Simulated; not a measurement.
# Lu4Ru4B8, a composed functional: a self-consistent calculation at fixed positions

Program: an electronic-structure code (development build), plane waves with its own PAW datasets. The cell is strained, with displaced atoms. It was generated, and needn't be a real material.

## Input

Lengths are in Å, energies in eV and positions fractional. Keys for the starting density, mixing and convergence are left out.

```yaml
crystal:
  lattice:
    - [5.835722, 0.003683, 0.004119]
    - [0.003316, 5.269449, 0.013844]
    - [0.004456, 0.016638, 6.285801]
  atoms:
    - { symbol: Lu, position: [0.022616, 0.23807, 0.15741] }
    - { symbol: Lu, position: [0.507727, 0.755434, 0.681549] }
    - { symbol: Lu, position: [0.492059, 0.266149, 0.29376] }
    - { symbol: Lu, position: [0.03603, 0.705535, 0.882636] }
    - { symbol: Ru, position: [0.217242, 0.248063, 0.689876] }
    - { symbol: Ru, position: [0.355862, 0.75552, 0.145552] }
    - { symbol: Ru, position: [0.647017, 0.237144, 0.844018] }
    - { symbol: Ru, position: [0.827476, 0.801962, 0.328406] }
    - { symbol: B, position: [0.354772, 0.081971, 0.939195] }
    - { symbol: B, position: [0.13902, 0.960658, 0.480827] }
    - { symbol: B, position: [0.890979, 0.418401, 0.52749] }
    - { symbol: B, position: [0.664059, 0.554042, 0.011428] }
    - { symbol: B, position: [0.672531, 0.930337, 0.025489] }
    - { symbol: B, position: [0.87422, 0.067961, 0.548555] }
    - { symbol: B, position: [0.122875, 0.607724, 0.443712] }
    - { symbol: B, position: [0.340493, 0.371424, 0.972189] }
kpoints:
  mp_grid: { grid: [3, 4, 3], shift: [0.0, 0.5, 0.5] }
magnetization:
  spin_polarized: false
scf:
  occupations: { method: fermi_dirac }
  lower_state_search: "off"
hamiltonian:
  pseudopotentials: { kind: paw }
  xc: { exchange: r2scan, correlation: pbe }
basis:
  ecutwfc: 500
```

## Result

- Free energy: -83784.5166 eV per cell, -5236.5323 eV per atom (its zero depends on the PAW datasets)
- Energy extrapolated to zero smearing: -83784.4167 eV per cell
- Valence electrons: 188
- k-points at the start of the run: 18
- Spin: not polarised

Electrons near each atom are the smooth valence density's integral over a sphere (radii in Å: Lu 1.40, Ru 1.40, B 1.15). The spheres may overlap, only waves up to 11 Å⁻¹ are summed, and the values aren't ionic charges.

| Atom | Electrons |
|---|---|
| Lu 1 | 23.25 |
| Lu 2 | 23.09 |
| Lu 3 | 23.18 |
| Lu 4 | 23.23 |
| Ru 5 | 15.78 |
| Ru 6 | 15.59 |
| Ru 7 | 15.96 |
| Ru 8 | 15.60 |
| B 9 | 3.90 |
| B 10 | 3.23 |
| B 11 | 2.93 |
| B 12 | 3.17 |
| B 13 | 3.27 |
| B 14 | 3.23 |
| B 15 | 3.03 |
| B 16 | 3.79 |

Long-wave Fourier components of the smooth valence density, as its integral over the cell times exp(-iG·r), in electrons:

| h k l | d, Å | Re | Im |
|---|---|---|---|
| 0 0 1 | 6.286 | 18.3 | -2.87 |
| 1 0 0 | 5.836 | -6.68 | -9.45 |
| 0 1 0 | 5.269 | 1.12 | -2.55 |
| 1 0 1 | 4.280 | 21.0 | -11.5 |
| 1 0 -1 | 4.274 | 13.5 | -0.04 |
| 0 1 1 | 4.049 | -28.8 | -5.13 |
| 0 1 -1 | 4.028 | 19.9 | 3.64 |
| 1 1 0 | 3.913 | -5.82 | 6.46 |
| 1 -1 0 | 3.909 | 2.41 | 2.32 |
| 1 1 1 | 3.329 | 15.6 | -1.38 |
| 1 -1 -1 | 3.324 | -18.0 | 6.77 |
| 1 1 -1 | 3.315 | 5.96 | 9.07 |
| 1 -1 1 | 3.315 | -21.5 | -15.9 |
| 0 0 2 | 3.143 | -40.4 | -0.81 |

This state isn't known to be the ground state.
